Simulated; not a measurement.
# BaCrO3, HSE06: a self-consistent calculation at fixed positions

Program: an electronic-structure code (development build), plane waves with its own PAW datasets. The cell is a known structure type with other elements put in, at an estimated volume. It was generated, and needn't be a real material.

## Input

Lengths are in Å, energies in eV and positions fractional. Keys for the starting density, mixing and convergence are left out.

```yaml
crystal:
  lattice:
    - [-3.94982202, 0.0, 0.0]
    - [0.0, -2.81357545, 2.82320076]
    - [0.0, 2.81357545, 2.82320076]
  atoms:
    - { symbol: Ba, position: [0.0, 0.0, 0.0] }
    - { symbol: Cr, position: [0.5, 0.5143, 0.5143], spin: 3.0 }
    - { symbol: O, position: [0.0, 0.489, 0.489] }
    - { symbol: O, position: [0.5, 0.99223, 0.50443] }
    - { symbol: O, position: [0.5, 0.50443, 0.99223] }
kpoints:
  mp_grid: { grid: [5, 5, 5], shift: [0, 0, 0] }
magnetization:
  spin_polarized: true
scf:
  occupations: { method: fermi_dirac }
hamiltonian:
  pseudopotentials: { kind: paw }
  xc: hse06
basis:
  ecutwfc: 420
```

## Result

- Free energy: -11036.4213 eV per cell, -2207.2843 eV per atom (its zero depends on the PAW datasets)
- Energy extrapolated to zero smearing: -11036.4206 eV per cell
- Valence electrons: 42
- k-points at the start of the run: 27
- Spin: collinear
- Total spin moment of the cell: about 2.0 μB

Electrons near each atom are the smooth valence density's integral over a sphere (radii in Å: Ba 1.40, Cr 1.40, O 0.95). The spheres may overlap, only waves up to 11 Å⁻¹ are summed, and the values aren't ionic charges. The spin moments are the program's own, from other spheres that don't overlap.

| Atom | Electrons | Spin moment, μB |
|---|---|---|
| Ba 1 | 7.43 | 0.00 |
| Cr 2 | 13.96 | 1.75 |
| O 3 | 5.71 | -0.03 |
| O 4 | 5.71 | -0.03 |
| O 5 | 5.71 | -0.03 |

Long-wave Fourier components of the smooth valence density, as the integral over the cell of the density times exp(-iG·r), in electrons:

| h k l | d, Å | Re | Im |
|---|---|---|---|
| 0 0 1 | 3.986 | -10.5 | 1.01 |
| 0 1 0 | 3.986 | -10.5 | 1.01 |
| 1 0 0 | 3.950 | -10.5 | 0.00 |
| 0 1 1 | 2.823 | 7.30 | -1.19 |
| 0 1 -1 | 2.814 | 7.40 | 0.00 |
| 1 0 1 | 2.806 | 7.33 | -1.44 |
| 1 0 -1 | 2.806 | 7.40 | 1.44 |
| 1 1 0 | 2.806 | 7.33 | -1.44 |
| 1 -1 0 | 2.806 | 7.40 | 1.44 |
| 1 1 1 | 2.297 | 5.19 | 2.03 |
| 1 -1 -1 | 2.297 | 5.18 | -2.03 |
| 1 1 -1 | 2.292 | 5.06 | 0.00 |
| 1 -1 1 | 2.292 | 5.06 | 0.00 |
| 0 0 2 | 1.993 | 16.3 | -0.61 |

This state isn't known to be the ground state. A hybrid can settle in a wrong state on a partly filled d or f shell, so these values are doubtful.
